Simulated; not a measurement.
# Li8Sn4Ag4, LDA: a self-consistent calculation at fixed positions

Program: an electronic-structure code (development build), plane waves with its own PAW datasets. The cell is a slab in vacuum. It was generated, and needn't be a real material.

## Input

Lengths are in Å, energies in eV and positions fractional. Keys for the starting density, mixing and convergence are left out.

```yaml
crystal:
  lattice:
    - [4.575294, 0.0, 0.0]
    - [-2.275304, 3.980308, 0.0]
    - [0.0, 0.0, 25.400422]
  atoms:
    - { symbol: Li, position: [0.296256, 0.729364, 0.025083] }
    - { symbol: Li, position: [0.695363, 0.429295, 0.166582] }
    - { symbol: Li, position: [0.96397, 0.005274, 0.31974] }
    - { symbol: Li, position: [0.251943, 0.688401, 0.465965] }
    - { symbol: Li, position: [0.933819, 0.075279, 0.100419] }
    - { symbol: Li, position: [0.31867, 0.641878, 0.247485] }
    - { symbol: Li, position: [0.685337, 0.399495, 0.38405] }
    - { symbol: Li, position: [0.917616, 0.022073, 0.536556] }
    - { symbol: Sn, position: [0.641132, 0.331916, 0.046058] }
    - { symbol: Sn, position: [0.859683, 0.970658, 0.212615] }
    - { symbol: Sn, position: [0.353847, 0.686496, 0.344449] }
    - { symbol: Sn, position: [0.607128, 0.376115, 0.501745] }
    - { symbol: Ag, position: [0.24511, 0.67681, 0.128905] }
    - { symbol: Ag, position: [0.580654, 0.307821, 0.283173] }
    - { symbol: Ag, position: [0.972265, 0.01833, 0.426982] }
    - { symbol: Ag, position: [0.302036, 0.70968, 0.571378] }
kpoints:
  mp_grid: { grid: [5, 5, 1], shift: [0.0, 0.0, 0.0] }
magnetization:
  spin_polarized: false
scf:
  occupations: { method: fermi_dirac }
  lower_state_search: "off"
hamiltonian:
  pseudopotentials: { kind: paw }
  xc: lda
basis:
  ecutwfc: 420
```

## Result

- Free energy: -54965.2634 eV per cell, -3435.3290 eV per atom (its zero depends on the PAW datasets)
- Energy extrapolated to zero smearing: -54965.1732 eV per cell
- Valence electrons: 156
- k-points at the start of the run: 13
- Spin: not polarised

Electrons near each atom are the smooth valence density's integral over a sphere (radii in Å: Li 1.40, Sn 1.40, Ag 1.40). The spheres may overlap, only waves up to 11 Å⁻¹ are summed, and the values aren't ionic charges.

| Atom | Electrons |
|---|---|
| Li 1 | 2.76 |
| Li 2 | 2.94 |
| Li 3 | 3.02 |
| Li 4 | 2.85 |
| Li 5 | 2.84 |
| Li 6 | 3.15 |
| Li 7 | 2.87 |
| Li 8 | 2.80 |
| Sn 9 | 12.25 |
| Sn 10 | 12.30 |
| Sn 11 | 12.35 |
| Sn 12 | 12.25 |
| Ag 13 | 18.02 |
| Ag 14 | 18.11 |
| Ag 15 | 18.02 |
| Ag 16 | 17.94 |

Long-wave Fourier components of the smooth valence density, as its integral over the cell times exp(-iG·r), in electrons:

| h k l | d, Å | Re | Im |
|---|---|---|---|
| 0 0 1 | 25.400 | -32.3 | -73.5 |
| 0 0 2 | 12.700 | 15.7 | -13.3 |
| 0 0 3 | 8.467 | -12.3 | -2.19 |
| 0 0 4 | 6.350 | 3.13 | -24.3 |
| 0 0 5 | 5.080 | -6.04 | 1.99 |
| 0 0 6 | 4.233 | -12.3 | 1.52 |
| 0 1 0 | 3.980 | -6.92 | 9.62 |
| 1 0 0 | 3.972 | -13.7 | -5.01 |
| 1 -1 0 | 3.962 | -13.9 | 2.60 |
| 0 1 1 | 3.932 | -10.7 | -6.64 |
| 0 1 -1 | 3.932 | -3.40 | -3.91 |
| 1 0 1 | 3.924 | 6.98 | 9.03 |
| 1 0 -1 | 3.924 | -8.14 | 1.23 |
| 1 -1 1 | 3.914 | -12.1 | -7.93 |

This state isn't known to be the ground state.
